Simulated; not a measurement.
# PbRbCa3, r2SCAN with spin-orbit coupling: a self-consistent calculation at fixed positions

Program: an electronic-structure code (development build), plane waves with its own PAW datasets. The cell is a known structure type with other elements put in, at an estimated volume. It was generated, and needn't be a real material.

## Input

Lengths are in Å, energies in eV and positions fractional. Keys for the starting density, mixing and convergence are left out.

```yaml
crystal:
  lattice:
    - [5.402416, 0.0, 0.0]
    - [0.0, 5.402416, 0.0]
    - [0.0, 0.0, 5.402416]
  atoms:
    - { symbol: Pb, position: [0.5, 0.5, 0.5] }
    - { symbol: Rb, position: [0.0, 0.0, 0.0] }
    - { symbol: Ca, position: [0.0, 0.5, 0.5] }
    - { symbol: Ca, position: [0.5, 0.0, 0.5] }
    - { symbol: Ca, position: [0.5, 0.5, 0.0] }
kpoints:
  mp_grid: { grid: [4, 4, 4], shift: [0.5, 0.5, 0.5] }
magnetization:
  noncollinear: true
  spin_orbit: true
scf:
  occupations: { method: fermi_dirac, width: 0.0116 }
hamiltonian:
  pseudopotentials: { kind: paw_fr }
  xc: r2scan
basis:
  ecutwfc: 500
```

## Result

- Free energy: -20622.3393 eV per cell, -4124.4679 eV per atom (its zero depends on the PAW datasets)
- Energy extrapolated to zero smearing: -20622.3364 eV per cell
- Valence electrons: 53
- k-points at the start of the run: 4
- Spin: spinor wavefunctions, with every site's spin moment under 0.01 μB

Electrons near each atom are the smooth valence density's integral over a sphere (radii in Å: Pb 1.40, Rb 1.40, Ca 1.40). The spheres may overlap, only waves up to 11 Å⁻¹ are summed, and the values aren't ionic charges.

| Atom | Electrons |
|---|---|
| Pb 1 | 12.70 |
| Rb 2 | 7.51 |
| Ca 3 | 8.61 |
| Ca 4 | 8.61 |
| Ca 5 | 8.61 |

Long-wave Fourier components of the smooth valence density, as its integral over the cell times exp(-iG·r), in electrons:

| h k l | d, Å | Re | Im |
|---|---|---|---|
| 0 0 1 | 5.402 | -12.7 | 0.00 |
| 0 1 0 | 5.402 | -12.7 | 0.00 |
| 1 0 0 | 5.402 | -12.7 | 0.00 |
| 0 1 1 | 3.820 | 8.17 | 0.00 |
| 0 1 -1 | 3.820 | 8.17 | 0.00 |
| 1 0 1 | 3.820 | 8.17 | 0.00 |
| 1 0 -1 | 3.820 | 8.17 | 0.00 |
| 1 1 0 | 3.820 | 8.17 | 0.00 |
| 1 -1 0 | 3.820 | 8.17 | 0.00 |
| 1 1 1 | 3.119 | 13.7 | 0.00 |
| 1 1 -1 | 3.119 | 13.7 | 0.00 |
| 1 -1 1 | 3.119 | 13.7 | 0.00 |
| 1 -1 -1 | 3.119 | 13.7 | 0.00 |
| 0 0 2 | 2.701 | 25.5 | 0.00 |

This state isn't known to be the ground state.
